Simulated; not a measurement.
# EuCuGa3, r2SCAN0: a self-consistent calculation at fixed positions

Program: an electronic-structure code (development build), plane waves with its own PAW datasets. The cell is a known structure type with other elements put in, at an estimated volume. It was generated, and needn't be a real material.

## Input

Lengths are in Å, energies in eV and positions fractional. Keys for the starting density, mixing and convergence are left out.

```yaml
crystal:
  lattice:
    - [0.0, 4.35544455, 0.0]
    - [4.35544455, 0.0, 0.0]
    - [2.17772278, 2.17772278, -5.31159522]
  atoms:
    - { symbol: Eu, position: [0.1336, 0.1336, 0.7328], spin: 7.0 }
    - { symbol: Cu, position: [0.5204, 0.5204, 0.9592], spin: 1.0 }
    - { symbol: Ga, position: [0.8827, 0.3827, 0.2346] }
    - { symbol: Ga, position: [0.3827, 0.8827, 0.2346] }
    - { symbol: Ga, position: [0.7515, 0.7515, 0.497] }
kpoints:
  mp_grid: { grid: [3, 3, 2], shift: [0, 0, 0] }
magnetization:
  spin_polarized: true
scf:
  occupations: { method: fermi_dirac }
hamiltonian:
  pseudopotentials: { kind: paw }
  xc: r2scan0
basis:
  ecutwfc: 500
```

## Result

The hybrid ran on the mesh above. Its free energy and density were then corrected to a 5×5×4 mesh, by adding the change that an r2SCAN run showed between the two meshes.

- Free energy: -26776.4215 eV per cell, -5355.2843 eV per atom (its zero depends on the PAW datasets)
- Valence electrons: 75
- k-points at the start of the run: 8
- Spin: collinear
- Total spin moment of the cell: about 7.0 μB

Electrons near each atom are the smooth valence density's integral over a sphere (radii in Å: Eu 1.40, Cu 1.40, Ga 1.40). The spheres may overlap, only waves up to 11 Å⁻¹ are summed, and the values aren't ionic charges. The spin moments are the program's own, from other spheres that don't overlap.

| Atom | Electrons | Spin moment, μB |
|---|---|---|
| Eu 1 | 14.84 | 6.93 |
| Cu 2 | 18.60 | -0.02 |
| Ga 3 | 12.01 | -0.02 |
| Ga 4 | 12.01 | -0.02 |
| Ga 5 | 12.20 | -0.03 |

Long-wave Fourier components of the smooth valence density, as its integral over the cell times exp(-iG·r), in electrons:

| h k l | d, Å | Re | Im |
|---|---|---|---|
| 0 0 1 | 5.312 | 6.13 | -4.70 |
| 0 1 1 | 4.030 | -8.02 | -3.57 |
| 1 0 1 | 4.030 | -8.02 | -3.57 |
| 0 1 0 | 4.030 | -8.04 | 3.58 |
| 1 0 0 | 4.030 | -8.04 | 3.58 |
| 1 1 1 | 3.080 | 15.5 | 0.00 |
| 1 -1 0 | 3.080 | 15.5 | 0.00 |
| 0 1 2 | 2.748 | -20.6 | 8.66 |
| 1 0 2 | 2.748 | -20.6 | 8.66 |
| 0 1 -1 | 2.748 | -20.6 | -8.66 |
| 1 0 -1 | 2.748 | -20.6 | -8.66 |
| 1 1 2 | 2.664 | 2.27 | 28.9 |
| 1 -1 1 | 2.664 | 2.27 | 28.9 |
| 1 -1 -1 | 2.664 | 2.27 | -28.9 |

This state isn't known to be the ground state.
